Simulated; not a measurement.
# K2In2Te4, a composed functional: a self-consistent calculation at fixed positions

Program: an electronic-structure code (development build), plane waves with its own PAW datasets. The cell matches entry 2001367 of the Crystallography Open Database, at 1.015 times its volume per atom.

## Input

Lengths are in Å, energies in eV and positions fractional. Keys for the starting density, mixing and convergence are left out.

```yaml
crystal:
  lattice:
    - [-4.32021675, 4.32021675, 3.67404337]
    - [4.32021675, -4.32021675, 3.67404337]
    - [4.32021675, 4.32021675, -3.67404337]
  atoms:
    - { symbol: K, position: [0.25, 0.25, 0.0] }
    - { symbol: K, position: [0.75, 0.75, 0.0] }
    - { symbol: In, position: [0.75, 0.25, 0.5] }
    - { symbol: In, position: [0.25, 0.75, 0.5] }
    - { symbol: Te, position: [0.17544, 0.32456, 0.5] }
    - { symbol: Te, position: [0.32456, 0.82456, 0.14912] }
    - { symbol: Te, position: [0.82456, 0.67544, 0.5] }
    - { symbol: Te, position: [0.67544, 0.17544, 0.85088] }
kpoints:
  mp_grid: { grid: [3, 3, 3], shift: [0.5, 0.5, 0.5] }
magnetization:
  spin_polarized: false
scf:
  occupations: { method: fermi_dirac }
  lower_state_search: "off"
hamiltonian:
  pseudopotentials: { kind: paw }
  xc:
    exchange: { pbe: { weight: 1.0, kappa: 1.183, mu: 0.129 } }
    correlation: lda
basis:
  ecutwfc: 420
```

## Result

- Free energy: -42068.3891 eV per cell, -5258.5486 eV per atom (its zero depends on the PAW datasets)
- Energy extrapolated to zero smearing: -42068.3887 eV per cell
- Valence electrons: 108
- k-points at the start of the run: 6
- Spin: not polarised

Electrons near each atom are the smooth valence density's integral over a sphere (radii in Å: K 1.40, In 1.40, Te 1.40). The spheres may overlap, only waves up to 11 Å⁻¹ are summed, and the values aren't ionic charges.

| Atom | Electrons |
|---|---|
| K 1 | 7.83 |
| K 2 | 7.83 |
| In 3 | 11.46 |
| In 4 | 11.46 |
| Te 5 | 14.18 |
| Te 6 | 14.18 |
| Te 7 | 14.18 |
| Te 8 | 14.18 |

Long-wave Fourier components of the smooth valence density, as its integral over the cell times exp(-iG·r), in electrons:

| h k l | d, Å | Re | Im |
|---|---|---|---|
| 0 0 1 | 6.110 | -18.5 | 0.00 |
| 1 -1 0 | 6.110 | -18.5 | 0.00 |
| 1 -1 1 | 4.320 | 3.51 | 0.00 |
| 1 -1 -1 | 4.320 | 3.51 | 0.00 |
| 1 1 -1 | 3.674 | 15.1 | 0.00 |
| 0 1 1 | 3.420 | 30.2 | 0.00 |
| 0 1 -2 | 3.420 | -30.2 | 0.00 |
| 1 0 1 | 3.420 | -30.2 | 0.00 |
| 1 0 -2 | 3.420 | 30.2 | 0.00 |
| 1 -2 0 | 3.420 | -30.2 | 0.00 |
| 1 -2 1 | 3.420 | 30.2 | 0.00 |
| 2 -1 0 | 3.420 | 30.2 | 0.00 |
| 2 -1 -1 | 3.420 | -30.2 | 0.00 |
| 1 1 0 | 3.149 | -2.82 | 0.00 |

This state isn't known to be the ground state.
